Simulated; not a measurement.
# C2O8Ti2, revPBE +U: a self-consistent calculation at fixed positions

Program: an electronic-structure code (development build), plane waves with its own PAW datasets. The cell is a known structure type with other elements put in, at an estimated volume. It was generated, and needn't be a real material.

## Input

Lengths are in Å, energies in eV and positions fractional. Keys for the starting density, mixing and convergence are left out.

```yaml
crystal:
  lattice:
    - [4.55298957, 0.0, 0.0]
    - [-0.11778875, 4.62142438, 0.0]
    - [0.0, 0.0, 5.32771453]
  atoms:
    - { symbol: C, position: [0.0, 0.25, 0.1784] }
    - { symbol: C, position: [0.0, 0.75, 0.8216] }
    - { symbol: O, position: [0.2037, 0.4474, 0.9033] }
    - { symbol: O, position: [0.7963, 0.0526, 0.9033] }
    - { symbol: O, position: [0.7963, 0.5526, 0.0967] }
    - { symbol: O, position: [0.2037, 0.9474, 0.0967] }
    - { symbol: O, position: [0.2429, 0.3874, 0.3719] }
    - { symbol: O, position: [0.7571, 0.1126, 0.3719] }
    - { symbol: O, position: [0.7571, 0.6126, 0.6281] }
    - { symbol: O, position: [0.2429, 0.8874, 0.6281] }
    - { symbol: Ti, position: [0.5, 0.75, 0.3018], spin: 1.0 }
    - { symbol: Ti, position: [0.5, 0.25, 0.6982], spin: 1.0 }
kpoints:
  mp_grid: { grid: [4, 4, 4], shift: [0.0, 0.0, 0.5] }
magnetization:
  spin_polarized: true
scf:
  occupations: { method: fermi_dirac }
  lower_state_search: "off"
hamiltonian:
  pseudopotentials: { kind: paw }
  xc: revpbe
  hubbard: { projectors: atomic, sites: [{ species: Ti, l: d, u_eff: 1.75 }] }
basis:
  ecutwfc: 420
```

## Result

- Free energy: -10045.8652 eV per cell, -837.1554 eV per atom (its zero depends on the PAW datasets)
- Energy extrapolated to zero smearing: -10045.8630 eV per cell
- Valence electrons: 80
- k-points at the start of the run: 20
- Spin: collinear, with every site's spin moment under 0.01 μB

Electrons near each atom are the smooth valence density's integral over a sphere (radii in Å: C 1.06, O 0.95, Ti 1.40). The spheres may overlap, only waves up to 11 Å⁻¹ are summed, and the values aren't ionic charges.

| Atom | Electrons |
|---|---|
| C 1 | 3.53 |
| C 2 | 3.53 |
| O 3 | 5.60 |
| O 4 | 5.60 |
| O 5 | 5.60 |
| O 6 | 5.60 |
| O 7 | 5.66 |
| O 8 | 5.66 |
| O 9 | 5.66 |
| O 10 | 5.66 |
| Ti 11 | 11.17 |
| Ti 12 | 11.17 |

Long-wave Fourier components of the smooth valence density, as its integral over the cell times exp(-iG·r), in electrons:

| h k l | d, Å | Re | Im |
|---|---|---|---|
| 0 0 1 | 5.328 | -0.86 | 0.00 |
| 1 0 0 | 4.551 | -5.54 | 0.00 |
| 0 1 1 | 3.491 | 5.45 | 0.00 |
| 0 1 -1 | 3.491 | -5.45 | 0.00 |
| 1 0 1 | 3.461 | 10.7 | 0.00 |
| 1 0 -1 | 3.461 | 10.7 | 0.00 |
| 1 -1 1 | 2.796 | 15.8 | 0.00 |
| 1 -1 -1 | 2.796 | -15.8 | 0.00 |
| 1 1 1 | 2.745 | -14.4 | 0.00 |
| 1 1 -1 | 2.745 | 14.4 | 0.00 |
| 0 0 2 | 2.664 | -7.44 | 0.00 |
| 0 2 0 | 2.311 | -0.42 | 0.00 |
| 0 1 2 | 2.308 | 4.60 | 0.00 |
| 0 1 -2 | 2.308 | -4.60 | 0.00 |

This state isn't known to be the ground state.
